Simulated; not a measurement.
# Pd3Gd, r2SCAN: a self-consistent calculation at fixed positions

Program: an electronic-structure code (development build), plane waves with its own PAW datasets. The cell is a slab in vacuum. It was generated, and needn't be a real material.

## Input

Lengths are in Å, energies in eV and positions fractional. Keys for the starting density, mixing and convergence are left out.

```yaml
crystal:
  lattice:
    - [4.08642, 0.0, 0.0]
    - [0.053635, -4.067992, 0.0]
    - [0.0, 0.0, 14.096631]
  atoms:
    - { symbol: Pd, position: [0.508872, 0.545525, 0.081056], spin: 1.0 }
    - { symbol: Pd, position: [0.534709, 0.959399, 0.226725], spin: 1.0 }
    - { symbol: Pd, position: [0.038801, 0.498309, 0.206997], spin: 1.0 }
    - { symbol: Gd, position: [0.980587, 0.000914, 0.060862], spin: 7.0 }
kpoints:
  mp_grid: { grid: [5, 5, 1], shift: [0.0, 0.5, 0.0] }
magnetization:
  spin_polarized: true
scf:
  occupations: { method: fermi_dirac, width: 0.0204 }
hamiltonian:
  pseudopotentials: { kind: paw }
  xc: r2scan
basis:
  ecutwfc: 500
```

## Result

- Free energy: -30303.1702 eV per cell, -7575.7926 eV per atom (its zero depends on the PAW datasets)
- Energy extrapolated to zero smearing: -30303.1686 eV per cell
- Valence electrons: 72
- k-points at the start of the run: 13
- Spin: collinear
- Total spin moment of the cell: about 7.5 μB

Electrons near each atom are the smooth valence density's integral over a sphere (radii in Å: Pd 1.40, Gd 1.40). The spheres may overlap, only waves up to 11 Å⁻¹ are summed, and the values aren't ionic charges. The spin moments are the program's own, from other spheres that don't overlap.

| Atom | Electrons | Spin moment, μB |
|---|---|---|
| Pd 1 | 17.41 | -0.04 |
| Pd 2 | 17.15 | -0.01 |
| Pd 3 | 17.24 | -0.02 |
| Gd 4 | 15.72 | 7.05 |

Long-wave Fourier components of the smooth valence density, as its integral over the cell times exp(-iG·r), in electrons:

| h k l | d, Å | Re | Im |
|---|---|---|---|
| 0 0 1 | 14.097 | 38.8 | -49.5 |
| 0 0 2 | 7.048 | -9.92 | -38.5 |
| 0 0 3 | 4.699 | -11.0 | -3.90 |
| 1 0 0 | 4.086 | -1.58 | 2.02 |
| 0 1 0 | 4.068 | -1.30 | 7.36 |
| 1 0 1 | 3.925 | 1.68 | 4.12 |
| 1 0 -1 | 3.925 | 0.24 | -0.82 |
| 0 1 1 | 3.909 | 3.40 | 5.67 |
| 0 1 -1 | 3.909 | -7.00 | 2.03 |
| 1 0 2 | 3.535 | 3.65 | 1.51 |
| 1 0 -2 | 3.535 | 1.98 | 1.30 |
| 0 0 4 | 3.524 | 11.5 | -4.64 |
| 0 1 2 | 3.523 | 4.86 | 4.35 |
| 0 1 -2 | 3.523 | -3.12 | -6.61 |

This state isn't known to be the ground state.
